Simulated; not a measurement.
# Rb3Cl6Sc, a composed functional: a self-consistent calculation at fixed positions

Program: an electronic-structure code (development build), plane waves with its own PAW datasets. The cell is a known structure type with other elements put in, at an estimated volume, with no exact symmetry. It was generated, and needn't be a real material.

## Input

Lengths are in Å, energies in eV and positions fractional. Keys for the starting density, mixing and convergence are left out.

```yaml
crystal:
  lattice:
    - [0.10392901, 5.37517283, 5.24800576]
    - [5.30425826, 0.13338732, 5.21854645]
    - [5.35658719, 5.39804346, 0.08105838]
  atoms:
    - { symbol: Rb, position: [0.232111, 0.253005, 0.269532] }
    - { symbol: Rb, position: [0.741239, 0.746121, 0.753123] }
    - { symbol: Rb, position: [0.492261, 0.487488, 0.516321] }
    - { symbol: Cl, position: [0.220852, 0.777198, 0.774562] }
    - { symbol: Cl, position: [0.775059, 0.21664, 0.756538] }
    - { symbol: Cl, position: [0.76801, 0.215944, 0.23413] }
    - { symbol: Cl, position: [0.215208, 0.776671, 0.231489] }
    - { symbol: Cl, position: [0.757063, 0.781621, 0.242744] }
    - { symbol: Cl, position: [0.2454, 0.204659, 0.774386] }
    - { symbol: Sc, position: [0.973803, 0.992248, 0.017849] }
kpoints:
  mp_grid: { grid: [3, 3, 3], shift: [0.5, 0.0, 0.5] }
magnetization:
  spin_polarized: false
scf:
  occupations: { method: fermi_dirac, width: 0.1435 }
  lower_state_search: "off"
hamiltonian:
  pseudopotentials: { kind: paw }
  xc:
    exchange: { pbe: { weight: 1.0, kappa: 1.021, mu: 0.1282 } }
    correlation: pbe
basis:
  ecutwfc: 420
```

## Result

- Free energy: -18129.0300 eV per cell, -1812.9030 eV per atom (its zero depends on the PAW datasets)
- Energy extrapolated to zero smearing: -18129.0300 eV per cell
- Valence electrons: 80
- k-points at the start of the run: 14
- Spin: not polarised

Electrons near each atom are the smooth valence density's integral over a sphere (radii in Å: Rb 1.40, Cl 1.28, Sc 1.40). The spheres may overlap, only waves up to 11 Å⁻¹ are summed, and the values aren't ionic charges.

| Atom | Electrons |
|---|---|
| Rb 1 | 7.43 |
| Rb 2 | 7.43 |
| Rb 3 | 7.59 |
| Cl 4 | 6.27 |
| Cl 5 | 6.27 |
| Cl 6 | 6.29 |
| Cl 7 | 6.26 |
| Cl 8 | 6.33 |
| Cl 9 | 6.26 |
| Sc 10 | 9.96 |

Long-wave Fourier components of the smooth valence density, as its integral over the cell times exp(-iG·r), in electrons:

| h k l | d, Å | Re | Im |
|---|---|---|---|
| 1 1 1 | 6.199 | 7.78 | 0.81 |
| 0 0 1 | 6.072 | 4.92 | -0.23 |
| 1 0 0 | 6.040 | 6.76 | 1.20 |
| 0 1 0 | 5.995 | 9.14 | 0.08 |
| 1 0 1 | 5.317 | 14.0 | -1.45 |
| 0 1 1 | 5.277 | 14.1 | 0.81 |
| 1 1 0 | 5.192 | 13.7 | 2.40 |
| 1 1 2 | 3.802 | 14.6 | -2.96 |
| 2 1 1 | 3.754 | 14.3 | 3.15 |
| 1 2 1 | 3.718 | 15.1 | 2.19 |
| 1 -1 0 | 3.692 | 14.7 | 0.88 |
| 1 0 -1 | 3.683 | 13.7 | 3.39 |
| 0 1 -1 | 3.677 | 14.5 | 2.65 |
| 2 1 2 | 3.245 | 0.81 | 0.68 |

This state isn't known to be the ground state.
